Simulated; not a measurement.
# Zr8O24Ba8, PBE +U: a self-consistent calculation at fixed positions

Program: an electronic-structure code (development build), plane waves with its own PAW datasets. The cell is a crystal's, with a point defect. It was generated, and needn't be a real material.

## Input

Lengths are in Å, energies in eV and positions fractional. Keys for the starting density, mixing and convergence are left out.

```yaml
crystal:
  lattice:
    - [8.38779051, 0.0, 0.0]
    - [0.0, 8.38779051, 0.0]
    - [0.0, 0.0, 8.38779051]
  atoms:
    - { symbol: Zr, position: [0.0, 0.0, 0.0] }
    - { symbol: Zr, position: [0.0, 0.0, 0.5] }
    - { symbol: Zr, position: [0.0, 0.5, 0.0] }
    - { symbol: Zr, position: [0.0, 0.5, 0.5] }
    - { symbol: Zr, position: [0.5, 0.0, 0.0] }
    - { symbol: Zr, position: [0.5, 0.0, 0.5] }
    - { symbol: Zr, position: [0.5, 0.5, 0.015805122] }
    - { symbol: Zr, position: [0.5, 0.5, 0.484194878] }
    - { symbol: O, position: [0.25, 0.0, 0.0] }
    - { symbol: O, position: [0.25, 0.0, 0.5] }
    - { symbol: O, position: [0.25, 0.5, 0.0] }
    - { symbol: O, position: [0.25, 0.5, 0.5] }
    - { symbol: O, position: [0.75, 0.0, 0.0] }
    - { symbol: O, position: [0.75, 0.0, 0.5] }
    - { symbol: O, position: [0.75, 0.5, 0.0] }
    - { symbol: O, position: [0.75, 0.5, 0.5] }
    - { symbol: O, position: [0.0, 0.25, 0.0] }
    - { symbol: O, position: [0.0, 0.25, 0.5] }
    - { symbol: O, position: [0.0, 0.75, 0.0] }
    - { symbol: O, position: [0.0, 0.75, 0.5] }
    - { symbol: O, position: [0.5, 0.25, 0.0] }
    - { symbol: O, position: [0.5, 0.25, 0.5] }
    - { symbol: O, position: [0.5, 0.75, 0.0] }
    - { symbol: O, position: [0.5, 0.75, 0.5] }
    - { symbol: O, position: [0.0, 0.0, 0.25] }
    - { symbol: O, position: [0.0, 0.0, 0.75] }
    - { symbol: O, position: [0.0, 0.5, 0.25] }
    - { symbol: O, position: [0.0, 0.5, 0.75] }
    - { symbol: O, position: [0.5, 0.0, 0.25] }
    - { symbol: O, position: [0.5, 0.0, 0.75] }
    - { symbol: O, position: [0.5, 0.5, 0.25] }
    - { symbol: O, position: [0.5, 0.5, 0.75], spin: 1.0 }
    - { symbol: Ba, position: [0.25, 0.25, 0.25] }
    - { symbol: Ba, position: [0.25, 0.25, 0.75] }
    - { symbol: Ba, position: [0.25, 0.75, 0.25] }
    - { symbol: Ba, position: [0.25, 0.75, 0.75] }
    - { symbol: Ba, position: [0.75, 0.25, 0.25] }
    - { symbol: Ba, position: [0.75, 0.25, 0.75] }
    - { symbol: Ba, position: [0.75, 0.75, 0.25] }
    - { symbol: Ba, position: [0.75, 0.75, 0.75] }
kpoints:
  mp_grid: { grid: [2, 2, 2], shift: [0.0, 0.0, 0.0] }
magnetization:
  spin_polarized: true
scf:
  occupations: { method: gaussian, width: 0.0131 }
hamiltonian:
  pseudopotentials: { kind: paw }
  xc: pbe
  hubbard:
    projectors: all-electron-ortho-atomic
    sites: [{ species: O, l: p, u_eff: 5.25 }]
basis:
  ecutwfc: 420
total_charge: 1
```

## Result

- Free energy: -94721.5082 eV per cell, -2368.0377 eV per atom (its zero depends on the PAW datasets)
- Energy extrapolated to zero smearing: -94721.5082 eV per cell
- Valence electrons: 319
- k-points at the start of the run: 8 (the crystal's symmetry wasn't imposed)
- Spin: collinear

Electrons near each atom are the smooth valence density's integral over a sphere (radii in Å: Zr 1.40, O 0.95, Ba 1.40). The spheres may overlap, only waves up to 11 Å⁻¹ are summed, and the values aren't ionic charges. The spin moments are the program's own, from other spheres that don't overlap.

| Atom | Electrons | Spin moment, μB |
|---|---|---|
| Zr 1 | 10.30 | 0.00 |
| Zr 2 | 10.30 | 0.00 |
| Zr 3 | 10.29 | 0.00 |
| Zr 4 | 10.29 | 0.00 |
| Zr 5 | 10.29 | 0.00 |
| Zr 6 | 10.29 | 0.00 |
| Zr 7 | 10.37 | -0.01 |
| Zr 8 | 10.37 | -0.01 |
| O 9 | 5.79 | 0.00 |
| O 10 | 5.79 | 0.00 |
| O 11 | 5.79 | 0.01 |
| O 12 | 5.79 | 0.01 |
| O 13 | 5.79 | 0.00 |
| O 14 | 5.79 | 0.00 |
| O 15 | 5.79 | 0.01 |
| O 16 | 5.79 | 0.01 |
| O 17 | 5.79 | 0.00 |
| O 18 | 5.79 | 0.00 |
| O 19 | 5.79 | 0.00 |
| O 20 | 5.79 | 0.00 |
| O 21 | 5.79 | 0.01 |
| O 22 | 5.79 | 0.01 |
| O 23 | 5.79 | 0.01 |
| O 24 | 5.79 | 0.01 |
| O 25 | 5.79 | 0.00 |
| O 26 | 5.79 | 0.01 |
| O 27 | 5.79 | 0.00 |
| O 28 | 5.79 | 0.00 |
| O 29 | 5.79 | 0.00 |
| O 30 | 5.79 | 0.00 |
| O 31 | 5.89 | 0.00 |
| O 32 | 5.52 | 0.79 |
| Ba 33 | 7.35 | 0.00 |
| Ba 34 | 7.35 | 0.00 |
| Ba 35 | 7.35 | 0.00 |
| Ba 36 | 7.34 | 0.01 |
| Ba 37 | 7.35 | 0.00 |
| Ba 38 | 7.34 | 0.01 |
| Ba 39 | 7.35 | 0.00 |
| Ba 40 | 7.35 | 0.00 |

Long-wave Fourier components of the smooth valence density, as its integral over the cell times exp(-iG·r), in electrons:

| h k l | d, Å | Re | Im |
|---|---|---|---|
| 0 0 1 | 8.388 | 0.00 | -2.22 |
| 0 1 0 | 8.388 | 0.28 | 0.00 |
| 1 0 0 | 8.388 | 0.28 | 0.00 |
| 0 1 1 | 5.931 | 0.00 | 2.04 |
| 0 1 -1 | 5.931 | 0.00 | -2.04 |
| 1 0 1 | 5.931 | 0.00 | 2.04 |
| 1 0 -1 | 5.931 | 0.00 | -2.04 |
| 1 1 0 | 5.931 | -0.33 | 0.00 |
| 1 -1 0 | 5.931 | -0.26 | 0.00 |
| 1 1 1 | 4.843 | 0.00 | -1.94 |
| 1 1 -1 | 4.843 | 0.00 | 1.94 |
| 1 -1 1 | 4.843 | 0.00 | -1.85 |
| 1 -1 -1 | 4.843 | 0.00 | 1.85 |
| 0 0 2 | 4.194 | 61.6 | 0.00 |

This state isn't known to be the ground state.
